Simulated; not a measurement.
# Os4Dy2, r2SCAN: a self-consistent calculation at fixed positions

Program: an electronic-structure code (development build), plane waves with its own PAW datasets. The cell is a crystal's, with a point defect. It was generated, and needn't be a real material.

## Input

Lengths are in Å, energies in eV and positions fractional. Keys for the starting density, mixing and convergence are left out.

```yaml
crystal:
  lattice:
    - [0.022645, 3.788345, 3.793488]
    - [3.818994, -0.04917, 3.865304]
    - [3.763332, 3.804499, 0.006491]
  atoms:
    - { symbol: Os, position: [0.629932, 0.627722, 0.604601] }
    - { symbol: Os, position: [0.12586, 0.614517, 0.64157] }
    - { symbol: Os, position: [0.628945, 0.632834, 0.095726] }
    - { symbol: Dy, position: [0.638677, 0.093858, 0.615869] }
    - { symbol: Os, position: [0.985039, 0.01558, 0.007265] }
    - { symbol: Dy, position: [0.251974, 0.25769, 0.237148] }
kpoints:
  mp_grid: { grid: [4, 4, 4], shift: [0.0, 0.5, 0.5] }
magnetization:
  spin_polarized: false
scf:
  occupations: { method: fermi_dirac }
  lower_state_search: standard
hamiltonian:
  pseudopotentials: { kind: paw }
  xc: r2scan
basis:
  ecutwfc: 500
```

## Result

- Free energy: -66814.4794 eV per cell, -11135.7466 eV per atom (its zero depends on the PAW datasets)
- Energy extrapolated to zero smearing: -66814.2072 eV per cell
- Valence electrons: 104
- k-points at the start of the run: 32
- Spin: not polarised

Electrons near each atom are the smooth valence density's integral over a sphere (radii in Å: Os 1.40, Dy 1.40). The spheres may overlap, only waves up to 11 Å⁻¹ are summed, and the values aren't ionic charges.

| Atom | Electrons |
|---|---|
| Os 1 | 14.95 |
| Os 2 | 14.97 |
| Os 3 | 14.97 |
| Dy 4 | 18.49 |
| Os 5 | 14.45 |
| Dy 6 | 17.92 |

Long-wave Fourier components of the smooth valence density, as its integral over the cell times exp(-iG·r), in electrons:

| h k l | d, Å | Re | Im |
|---|---|---|---|
| 0 1 0 | 4.466 | -1.36 | 0.20 |
| 1 1 1 | 4.390 | -5.95 | -6.21 |
| 0 0 1 | 4.379 | -5.58 | 4.29 |
| 1 0 0 | 4.355 | -6.35 | 6.52 |
| 1 1 0 | 3.825 | -7.13 | 4.37 |
| 1 0 1 | 3.821 | -3.34 | -4.20 |
| 0 1 1 | 3.779 | -7.94 | 0.99 |
| 0 1 -1 | 2.726 | 16.4 | -1.52 |
| 1 2 1 | 2.716 | 17.0 | -5.59 |
| 1 -1 0 | 2.698 | 16.4 | 5.92 |
| 2 1 1 | 2.680 | 23.0 | 2.05 |
| 1 1 2 | 2.675 | 23.0 | -2.23 |
| 1 0 -1 | 2.661 | 22.8 | -1.98 |
| 1 2 0 | 2.330 | 18.3 | 21.4 |

This state isn't known to be the ground state.
